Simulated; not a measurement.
# Sr2F8Cu2, a composed functional: a self-consistent calculation at fixed positions

Program: an electronic-structure code (development build), plane waves with its own PAW datasets. The cell matches entry 1534089 of the Crystallography Open Database, at 1.040 times its volume per atom.

## Input

Lengths are in Å, energies in eV and positions fractional. Keys for the starting density, mixing and convergence are left out.

```yaml
crystal:
  lattice:
    - [-2.85847431, 2.85847431, 5.40592555]
    - [2.85847431, -2.85847431, 5.40592555]
    - [2.85847431, 2.85847431, -5.40592555]
  atoms:
    - { symbol: Sr, position: [0.25, 0.25, 0.0] }
    - { symbol: Sr, position: [0.75, 0.75, 0.0] }
    - { symbol: F, position: [0.7878, 0.2878, 0.8296] }
    - { symbol: F, position: [0.2878, 0.4582, 0.5] }
    - { symbol: F, position: [0.4582, 0.9582, 0.1704] }
    - { symbol: F, position: [0.9582, 0.7878, 0.5] }
    - { symbol: F, position: [0.7122, 0.5418, 0.5] }
    - { symbol: F, position: [0.2122, 0.7122, 0.1704] }
    - { symbol: F, position: [0.0418, 0.2122, 0.5] }
    - { symbol: F, position: [0.5418, 0.0418, 0.8296] }
    - { symbol: Cu, position: [0.5, 0.0, 0.5] }
    - { symbol: Cu, position: [0.0, 0.5, 0.5] }
kpoints:
  mp_grid: { grid: [4, 4, 5], shift: [0.0, 0.0, 0.0] }
magnetization:
  spin_polarized: false
scf:
  occupations: { method: fermi_dirac }
  lower_state_search: "off"
hamiltonian:
  pseudopotentials: { kind: paw }
  xc: { exchange: r2scan, correlation: pbesol }
basis:
  ecutwfc: 500
```

## Result

- Free energy: -26898.3909 eV per cell, -2241.5326 eV per atom (its zero depends on the PAW datasets)
- Energy extrapolated to zero smearing: -26898.2597 eV per cell
- Valence electrons: 114
- k-points at the start of the run: 27
- Spin: not polarised

Electrons near each atom are the smooth valence density's integral over a sphere (radii in Å: Sr 1.40, F 0.96, Cu 1.40). The spheres may overlap, only waves up to 11 Å⁻¹ are summed, and the values aren't ionic charges.

| Atom | Electrons |
|---|---|
| Sr 1 | 7.96 |
| Sr 2 | 7.96 |
| F 3 | 6.76 |
| F 4 | 6.76 |
| F 5 | 6.76 |
| F 6 | 6.76 |
| F 7 | 6.76 |
| F 8 | 6.76 |
| F 9 | 6.76 |
| F 10 | 6.76 |
| Cu 11 | 19.08 |
| Cu 12 | 19.08 |

Long-wave Fourier components of the smooth valence density, as its integral over the cell times exp(-iG·r), in electrons:

| h k l | d, Å | Re | Im |
|---|---|---|---|
| 1 1 -1 | 5.406 | 20.7 | 0.00 |
| 0 0 1 | 4.043 | -32.7 | 0.00 |
| 1 -1 0 | 4.043 | -32.7 | 0.00 |
| 0 2 -1 | 3.237 | -40.1 | 0.00 |
| 1 1 0 | 3.237 | -40.1 | 0.00 |
| 1 1 -2 | 3.237 | -40.1 | 0.00 |
| 2 0 -1 | 3.237 | -40.1 | 0.00 |
| 1 -1 1 | 2.858 | 16.3 | 0.00 |
| 1 -1 -1 | 2.858 | 16.3 | 0.00 |
| 2 2 -2 | 2.703 | -5.96 | 0.00 |
| 0 2 0 | 2.527 | 18.5 | 0.00 |
| 0 2 -2 | 2.527 | 18.5 | 0.00 |
| 2 0 0 | 2.527 | 18.5 | 0.00 |
| 2 0 -2 | 2.527 | 18.5 | 0.00 |

This state isn't known to be the ground state.
